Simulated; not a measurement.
# NaS2Ti, a composed functional: a self-consistent calculation at fixed positions

Program: an electronic-structure code (development build), plane waves with its own PAW datasets. The cell is a known structure type with other elements put in, at an estimated volume. It was generated, and needn't be a real material.

## Input

Lengths are in Å, energies in eV and positions fractional. Keys for the starting density, mixing and convergence are left out.

```yaml
crystal:
  lattice:
    - [3.54105777, 0.0, 0.0]
    - [-1.77052889, 3.0666521, 0.0]
    - [-1.77052889, 1.02221704, 6.5096448]
  atoms:
    - { symbol: Na, position: [0.5, 0.5, 0.5] }
    - { symbol: S, position: [0.263, 0.737, 0.789] }
    - { symbol: S, position: [0.737, 0.263, 0.211] }
    - { symbol: Ti, position: [0.0, 0.0, 0.0], spin: 1.0 }
kpoints:
  mp_grid: { grid: [6, 6, 3], shift: [0, 0, 0] }
magnetization:
  spin_polarized: true
scf:
  occupations: { method: cold, width: 0.0675 }
hamiltonian:
  pseudopotentials: { kind: paw }
  xc:
    exchange: hjs_pbesol
    correlation: pbesol
    exx: { coeff: 0.231, omega: 0.208 }
basis:
  ecutwfc: 420
```

## Result

- Free energy: -5745.4945 eV per cell, -1436.3736 eV per atom (its zero depends on the PAW datasets)
- Energy extrapolated to zero smearing: -5745.4945 eV per cell
- Valence electrons: 33
- k-points at the start of the run: 34
- Spin: collinear
- Total spin moment of the cell: about 1.0 μB

Electrons near each atom are the smooth valence density's integral over a sphere (radii in Å: Na 1.40, S 1.32, Ti 1.40). The spheres may overlap, only waves up to 11 Å⁻¹ are summed, and the values aren't ionic charges. The spin moments are the program's own, from other spheres that don't overlap.

| Atom | Electrons | Spin moment, μB |
|---|---|---|
| Na 1 | 8.37 | 0.00 |
| S 2 | 5.51 | -0.01 |
| S 3 | 5.51 | -0.01 |
| Ti 4 | 10.98 | 0.77 |

Long-wave Fourier components of the smooth valence density, as its integral over the cell times exp(-iG·r), in electrons:

| h k l | d, Å | Re | Im |
|---|---|---|---|
| 0 0 1 | 6.510 | 4.75 | 0.00 |
| 0 0 2 | 3.255 | 9.08 | 0.00 |
| 0 1 0 | 3.030 | 0.19 | 0.00 |
| 1 0 0 | 3.030 | 0.19 | 0.00 |
| 1 -1 -1 | 3.030 | 0.19 | 0.00 |
| 0 1 1 | 2.926 | 8.64 | 0.00 |
| 1 0 -1 | 2.926 | 8.64 | 0.00 |
| 1 -1 0 | 2.926 | 8.64 | 0.00 |
| 0 1 -1 | 2.597 | 16.4 | 0.00 |
| 1 -1 -2 | 2.597 | 16.4 | 0.00 |
| 1 0 1 | 2.597 | 16.4 | 0.00 |
| 0 1 2 | 2.412 | -1.41 | 0.00 |
| 1 0 -2 | 2.412 | -1.41 | 0.00 |
| 1 -1 1 | 2.412 | -1.41 | 0.00 |

This state isn't known to be the ground state.
